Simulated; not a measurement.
# Ba2Cr2S4, LDA: a self-consistent calculation at fixed positions

Program: an electronic-structure code (development build), plane waves with its own PAW datasets. The cell is strained, with displaced atoms. It was generated, and needn't be a real material.

## Input

Lengths are in Å, energies in eV and positions fractional. Keys for the starting density, mixing and convergence are left out.

```yaml
crystal:
  lattice:
    - [4.303278, -0.012106, 0.032795]
    - [-0.013623, 5.032841, 0.117498]
    - [0.072683, 0.231421, 9.380549]
  atoms:
    - { symbol: Ba, position: [0.242501, 0.756314, 0.325438] }
    - { symbol: Ba, position: [0.746323, 0.280869, 0.675908] }
    - { symbol: Cr, position: [0.731995, 0.250724, 0.091538], spin: 3, spin_axis: [0.30244, 0.89217, -0.33549] }
    - { symbol: Cr, position: [0.273372, 0.760643, 0.88974], spin: 3, spin_axis: [-0.75929, 0.52709, 0.38165] }
    - { symbol: S, position: [0.729314, 0.710859, 0.062565] }
    - { symbol: S, position: [0.244023, 0.25733, 0.948236] }
    - { symbol: S, position: [0.736568, 0.25426, 0.359562] }
    - { symbol: S, position: [0.254368, 0.775462, 0.646069] }
kpoints:
  mp_grid: { grid: [4, 4, 2], shift: [0.0, 0.0, 0.0] }
magnetization:
  noncollinear: true
  spin_orbit: false
scf:
  occupations: { method: gaussian, width: 0.0444 }
hamiltonian:
  pseudopotentials: { kind: paw }
  xc: lda
basis:
  ecutwfc: 420
```

## Result

- Free energy: -21692.1695 eV per cell, -2711.5212 eV per atom (its zero depends on the PAW datasets)
- Energy extrapolated to zero smearing: -21692.1679 eV per cell
- Valence electrons: 72
- k-points at the start of the run: 20
- Spin: spinor wavefunctions
- Total spin moment of the cell: about (-2.4, 7.6, 0.2) μB

Electrons near each atom are the smooth valence density's integral over a sphere (radii in Å: Ba 1.40, Cr 1.40, S 1.32). The spheres may overlap, only waves up to 11 Å⁻¹ are summed, and the values aren't ionic charges. The spin moments are the program's own, under a smooth weight round each atom that overlaps its neighbours', so an atom can show some of a neighbour's spin and they needn't add up to the total.

| Atom | Electrons | Spin moment (x, y, z), μB |
|---|---|---|
| Ba 1 | 7.34 | -0.01, 0.01, 0.00 |
| Ba 2 | 7.34 | -0.01, 0.02, 0.00 |
| Cr 3 | 13.13 | -0.93, 3.04, 0.07 |
| Cr 4 | 13.10 | -0.95, 3.06, 0.08 |
| S 5 | 5.34 | -0.02, 0.06, 0.00 |
| S 6 | 5.32 | -0.01, 0.04, 0.00 |
| S 7 | 5.28 | -0.01, 0.03, 0.00 |
| S 8 | 5.36 | -0.02, 0.07, 0.00 |

Long-wave Fourier components of the smooth valence density, as its integral over the cell times exp(-iG·r), in electrons:

| h k l | d, Å | Re | Im |
|---|---|---|---|
| 0 0 1 | 9.372 | 16.9 | 1.05 |
| 0 1 0 | 5.028 | -0.95 | -0.09 |
| 0 0 2 | 4.686 | 4.19 | 0.53 |
| 0 1 1 | 4.522 | -7.51 | -0.67 |
| 0 1 -1 | 4.345 | 6.47 | -1.22 |
| 1 0 0 | 4.303 | -3.64 | 0.03 |
| 1 0 1 | 3.934 | 9.91 | 0.35 |
| 1 0 -1 | 3.888 | -14.6 | 0.87 |
| 0 1 2 | 3.513 | -15.8 | -1.47 |
| 0 1 -2 | 3.349 | 15.0 | -4.18 |
| 1 -1 0 | 3.279 | -27.6 | -2.43 |
| 1 1 0 | 3.260 | 27.5 | -3.17 |
| 1 0 2 | 3.194 | 21.7 | 2.09 |
| 1 0 -2 | 3.145 | -23.1 | 2.08 |

A later search on this cell and these settings reached a state 2.2 meV per atom lower, so the state above isn't the ground state.
